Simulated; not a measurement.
# Na2O8V2Ca2, a composed functional: a self-consistent calculation at fixed positions

Program: an electronic-structure code (development build), plane waves with its own PAW datasets. The cell is strained, with displaced atoms. It was generated, and needn't be a real material.

## Input

Lengths are in Å, energies in eV and positions fractional. Keys for the starting density, mixing and convergence are left out.

```yaml
crystal:
  lattice:
    - [3.01391219, 4.78842373, -0.10988535]
    - [2.89106024, -4.71063741, 0.02839739]
    - [0.09906488, 0.1064426, -7.5088914]
  atoms:
    - { symbol: Na, position: [0.49534295, 0.50150066, 0.00092911] }
    - { symbol: Na, position: [0.50248783, 0.50092474, 0.49768366] }
    - { symbol: O, position: [0.24378248, 0.75864727, 0.44278378] }
    - { symbol: O, position: [0.74989454, 0.25080814, 0.94438123] }
    - { symbol: O, position: [0.74882255, 0.25027191, 0.56182499] }
    - { symbol: O, position: [0.25040016, 0.75032177, 0.06374222] }
    - { symbol: O, position: [0.70882936, 0.81914374, 0.75131761] }
    - { symbol: O, position: [0.28783247, 0.18408745, 0.24759736] }
    - { symbol: O, position: [0.81677822, 0.71075677, 0.24554953] }
    - { symbol: O, position: [0.17803889, 0.29350057, 0.75479818] }
    - { symbol: V, position: [0.85492753, 0.15355377, 0.74131261] }
    - { symbol: V, position: [0.16083428, 0.84739101, 0.24563904] }
    - { symbol: Ca, position: [0.16806711, 0.82316099, 0.75340671] }
    - { symbol: Ca, position: [0.83044498, 0.17110615, 0.2428944] }
kpoints:
  mp_grid: { grid: [4, 4, 3], shift: [0.0, 0.5, 0.0] }
magnetization:
  spin_polarized: false
scf:
  occupations: { method: fermi_dirac, width: 0.0352 }
  lower_state_search: "off"
hamiltonian:
  pseudopotentials: { kind: paw }
  xc: { exchange: { pbe: 0.66, slater: 0.34 }, correlation: pbe }
basis:
  ecutwfc: 420
```

## Result

- Free energy: -16812.4763 eV per cell, -1200.8912 eV per atom (its zero depends on the PAW datasets)
- Energy extrapolated to zero smearing: -16812.4763 eV per cell
- Valence electrons: 112
- k-points at the start of the run: 24
- Spin: not polarised

Electrons near each atom are the smooth valence density's integral over a sphere (radii in Å: Na 1.40, O 0.95, V 1.40, Ca 1.40). The spheres may overlap, only waves up to 11 Å⁻¹ are summed, and the values aren't ionic charges.

| Atom | Electrons |
|---|---|
| Na 1 | 8.33 |
| Na 2 | 8.29 |
| O 3 | 5.68 |
| O 4 | 5.63 |
| O 5 | 5.70 |
| O 6 | 5.78 |
| O 7 | 5.72 |
| O 8 | 5.71 |
| O 9 | 5.65 |
| O 10 | 5.74 |
| V 11 | 15.30 |
| V 12 | 15.39 |
| Ca 13 | 8.32 |
| Ca 14 | 8.34 |

Long-wave Fourier components of the smooth valence density, as its integral over the cell times exp(-iG·r), in electrons:

| h k l | d, Å | Re | Im |
|---|---|---|---|
| 0 0 1 | 7.505 | 0.72 | -0.33 |
| 1 0 0 | 5.071 | 6.08 | -0.53 |
| 0 1 0 | 4.956 | 5.39 | 0.17 |
| 1 -1 0 | 4.747 | -4.83 | 0.47 |
| 1 0 1 | 4.277 | -12.5 | 0.28 |
| 0 1 1 | 4.150 | 11.9 | 0.01 |
| 1 0 -1 | 4.130 | 12.3 | -1.61 |
| 0 1 -1 | 4.121 | -12.4 | 0.57 |
| 1 -1 1 | 4.064 | -20.1 | 0.48 |
| 1 -1 -1 | 3.962 | 20.2 | -0.05 |
| 0 0 2 | 3.752 | -22.5 | -2.33 |
| 1 0 2 | 3.072 | -28.8 | -0.36 |
| 0 1 2 | 3.002 | -29.8 | -1.03 |
| 1 -1 2 | 2.985 | -1.48 | 0.37 |

This state isn't known to be the ground state.
